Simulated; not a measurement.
# LiCs2F6Ga, a composed functional: a self-consistent calculation at fixed positions

Program: an electronic-structure code (development build), plane waves with its own PAW datasets. The cell is strained, with displaced atoms. It was generated, and needn't be a real material.

## Input

Lengths are in Å, energies in eV and positions fractional. Keys for the starting density, mixing and convergence are left out.

```yaml
crystal:
  lattice:
    - [3.100583, 5.375956, -0.005848]
    - [-3.126468, 5.390901, 0.054118]
    - [-0.048806, 0.022682, 5.241888]
  atoms:
    - { symbol: Li, position: [0.020726, 0.987889, 0.503062] }
    - { symbol: Cs, position: [0.336489, 0.334269, 0.266763] }
    - { symbol: Cs, position: [0.70195, 0.653386, 0.75399] }
    - { symbol: F, position: [0.137853, 0.150723, 0.751267] }
    - { symbol: F, position: [0.748141, 0.131049, 0.764641] }
    - { symbol: F, position: [0.167427, 0.715856, 0.765796] }
    - { symbol: F, position: [0.261042, 0.869307, 0.228054] }
    - { symbol: F, position: [0.864587, 0.846985, 0.229889] }
    - { symbol: F, position: [0.861311, 0.279122, 0.231564] }
    - { symbol: Ga, position: [0.999995, 0.997954, 0.023155] }
kpoints:
  mp_grid: { grid: [4, 4, 4], shift: [0.5, 0.0, 0.5] }
magnetization:
  spin_polarized: false
scf:
  occupations: { method: fermi_dirac }
  lower_state_search: "off"
hamiltonian:
  pseudopotentials: { kind: paw }
  xc: { exchange: { b88: 0.37, slater: 0.63 }, correlation: pbesol }
basis:
  ecutwfc: 420
```

## Result

- Free energy: -19798.5712 eV per cell, -1979.8571 eV per atom (its zero depends on the PAW datasets)
- Energy extrapolated to zero smearing: -19798.5712 eV per cell
- Valence electrons: 76
- k-points at the start of the run: 32
- Spin: not polarised

Electrons near each atom are the smooth valence density's integral over a sphere (radii in Å: Li 1.40, Cs 1.40, F 0.96, Ga 1.40). The spheres may overlap, only waves up to 11 Å⁻¹ are summed, and the values aren't ionic charges.

| Atom | Electrons |
|---|---|
| Li 1 | 3.60 |
| Cs 2 | 6.67 |
| Cs 3 | 6.67 |
| F 4 | 6.66 |
| F 5 | 6.68 |
| F 6 | 6.66 |
| F 7 | 6.75 |
| F 8 | 6.69 |
| F 9 | 6.69 |
| Ga 10 | 13.36 |

Long-wave Fourier components of the smooth valence density, as its integral over the cell times exp(-iG·r), in electrons:

| h k l | d, Å | Re | Im |
|---|---|---|---|
| 0 1 0 | 5.401 | 20.9 | 0.04 |
| 1 1 0 | 5.383 | 22.0 | -0.40 |
| 1 0 0 | 5.379 | 24.1 | -0.47 |
| 0 0 1 | 5.241 | 11.9 | -1.28 |
| 0 1 1 | 3.801 | 8.54 | -0.60 |
| 1 0 -1 | 3.776 | 9.97 | 2.06 |
| 1 1 1 | 3.772 | 11.3 | -0.99 |
| 1 1 -1 | 3.739 | 7.78 | 1.17 |
| 1 0 1 | 3.732 | 8.33 | 0.02 |
| 0 1 -1 | 3.723 | 9.32 | 2.87 |
| 1 2 0 | 3.116 | 8.68 | 0.13 |
| 1 -1 0 | 3.113 | 9.66 | -0.35 |
| 2 1 0 | 3.103 | 9.81 | -2.76 |
| 0 2 0 | 2.700 | -5.46 | -0.02 |

This state isn't known to be the ground state.
